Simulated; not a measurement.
# NOH3, PBE: a self-consistent calculation at fixed positions

Program: an electronic-structure code (development build), plane waves with its own PAW datasets. The system is an isolated atom, molecule or cluster in a periodic box.

## Input

Lengths are in Å, energies in eV and positions fractional. Keys for the starting density, mixing and convergence are left out.

```yaml
crystal:
  lattice:
    - [12.975711, 0.0, 0.0]
    - [0.0, 13.24442, 0.0]
    - [0.0, 0.0, 13.600635]
  atoms:
    - { symbol: "N", position: [0.468807399, 0.511907383, 0.474668397] }
    - { symbol: O, position: [0.483431942, 0.488713024, 0.557287769] }
    - { symbol: H, position: [0.535663052, 0.551510932, 0.438403042] }
    - { symbol: H, position: [0.457776661, 0.458101377, 0.436742651] }
    - { symbol: H, position: [0.542223339, 0.448489068, 0.563257349] }
kpoints:
  mp_grid: { grid: [1, 1, 1], shift: [0.0, 0.0, 0.0] }
magnetization:
  spin_polarized: false
scf:
  occupations: { method: fermi_dirac }
  lower_state_search: "off"
hamiltonian:
  pseudopotentials: { kind: paw }
  xc: pbe
basis:
  ecutwfc: 420
```

## Result

- Free energy: -995.2414 eV per cell, -199.0483 eV per atom (its zero depends on the PAW datasets)
- Energy extrapolated to zero smearing: -995.2414 eV per cell
- Valence electrons: 14
- k-points at the start of the run: 1
- Spin: not polarised

Electrons near each atom are the smooth valence density's integral over a sphere (radii in Å: N 1.02, O 0.95, H 0.66). The spheres may overlap, only waves up to 11 Å⁻¹ are summed, and the values aren't ionic charges.

| Atom | Electrons |
|---|---|
| N 1 | 6.28 |
| O 2 | 6.43 |
| H 3 | 0.82 |
| H 4 | 1.27 |
| H 5 | 1.17 |

Long-wave Fourier components of the smooth valence density, as its integral over the cell times exp(-iG·r), in electrons:

| h k l | d, Å | Re | Im |
|---|---|---|---|
| 0 0 1 | 13.601 | -13.1 | 1.00 |
| 0 1 0 | 13.244 | -13.6 | -0.17 |
| 1 0 0 | 12.976 | -13.5 | -1.54 |
| 0 1 1 | 9.489 | 13.0 | -0.86 |
| 0 1 -1 | 9.489 | 12.3 | 1.13 |
| 1 0 1 | 9.388 | 12.5 | 0.45 |
| 1 0 -1 | 9.388 | 12.6 | 2.47 |
| 1 1 0 | 9.269 | 13.0 | 1.68 |
| 1 -1 0 | 9.269 | 13.0 | 1.33 |
| 1 1 1 | 7.659 | -12.5 | -0.55 |
| 1 1 -1 | 7.659 | -11.9 | -2.59 |
| 1 -1 1 | 7.659 | -11.8 | -0.31 |
| 1 -1 -1 | 7.659 | -12.5 | -2.27 |
| 0 0 2 | 6.800 | 10.5 | -1.70 |

This state isn't known to be the ground state.
